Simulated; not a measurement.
# Ba4Ge2S8, PBEsol: a self-consistent calculation at fixed positions

Program: an electronic-structure code (development build), plane waves with its own PAW datasets. The cell is a known structure type with other elements put in, then strained and with its atoms displaced. It was generated, and needn't be a real material.

## Input

Lengths are in Å, energies in eV and positions fractional. Keys for the starting density, mixing and convergence are left out.

```yaml
crystal:
  lattice:
    - [6.88795, 0.02429, -0.094942]
    - [0.024631, 6.933767, -0.008343]
    - [-3.078392, -0.020634, 8.634993]
  atoms:
    - { symbol: Ba, position: [0.293492, 0.253903, 0.07972] }
    - { symbol: Ba, position: [0.708466, 0.748533, 0.92614] }
    - { symbol: Ba, position: [0.212828, 0.254554, 0.55432] }
    - { symbol: Ba, position: [0.782915, 0.746857, 0.457693] }
    - { symbol: Ge, position: [0.787099, 0.245665, 0.710721] }
    - { symbol: Ge, position: [0.215057, 0.750318, 0.288311] }
    - { symbol: S, position: [0.623686, 0.250741, 0.439438] }
    - { symbol: S, position: [0.364773, 0.763797, 0.550392] }
    - { symbol: S, position: [0.97861, 0.496996, 0.223432] }
    - { symbol: S, position: [0.013347, 0.996076, 0.775457] }
    - { symbol: S, position: [0.010649, 0.51278, 0.762916] }
    - { symbol: S, position: [0.982849, 0.011037, 0.224778] }
    - { symbol: S, position: [0.580828, 0.255261, 0.864827] }
    - { symbol: S, position: [0.419948, 0.752284, 0.135949] }
kpoints:
  mp_grid: { grid: [3, 3, 2], shift: [0.5, 0.5, 0.0] }
magnetization:
  spin_polarized: false
scf:
  occupations: { method: fermi_dirac, width: 0.0229 }
  lower_state_search: "off"
hamiltonian:
  pseudopotentials: { kind: paw }
  xc: pbesol
basis:
  ecutwfc: 420
```

## Result

- Free energy: -39056.8550 eV per cell, -2789.7754 eV per atom (its zero depends on the PAW datasets)
- Energy extrapolated to zero smearing: -39056.8550 eV per cell
- Valence electrons: 116
- k-points at the start of the run: 10
- Spin: not polarised

Electrons near each atom are the smooth valence density's integral over a sphere (radii in Å: Ba 1.40, Ge 1.40, S 1.32). The spheres may overlap, only waves up to 11 Å⁻¹ are summed, and the values aren't ionic charges.

| Atom | Electrons |
|---|---|
| Ba 1 | 7.28 |
| Ba 2 | 7.29 |
| Ba 3 | 7.34 |
| Ba 4 | 7.34 |
| Ge 5 | 13.07 |
| Ge 6 | 13.10 |
| S 7 | 5.23 |
| S 8 | 5.27 |
| S 9 | 5.26 |
| S 10 | 5.29 |
| S 11 | 5.26 |
| S 12 | 5.25 |
| S 13 | 5.26 |
| S 14 | 5.27 |

Long-wave Fourier components of the smooth valence density, as its integral over the cell times exp(-iG·r), in electrons:

| h k l | d, Å | Re | Im |
|---|---|---|---|
| 0 0 1 | 8.592 | -7.56 | -0.02 |
| 0 1 0 | 6.934 | 0.07 | 0.08 |
| 1 0 0 | 6.456 | 9.51 | 0.28 |
| 1 0 -1 | 6.329 | 20.9 | -0.52 |
| 0 1 -1 | 5.402 | -24.4 | -0.28 |
| 0 1 1 | 5.390 | 24.2 | 0.14 |
| 1 1 0 | 4.739 | 9.51 | -0.10 |
| 1 -1 0 | 4.711 | -9.71 | -0.23 |
| 1 1 -1 | 4.692 | -9.39 | 0.54 |
| 1 -1 -1 | 4.657 | 11.2 | -0.36 |
| 1 0 1 | 4.467 | -25.9 | 0.96 |
| 1 0 -2 | 4.342 | -11.1 | 1.52 |
| 0 0 2 | 4.296 | -14.9 | -1.32 |
| 1 1 1 | 3.760 | -3.92 | -0.15 |

This state isn't known to be the ground state.
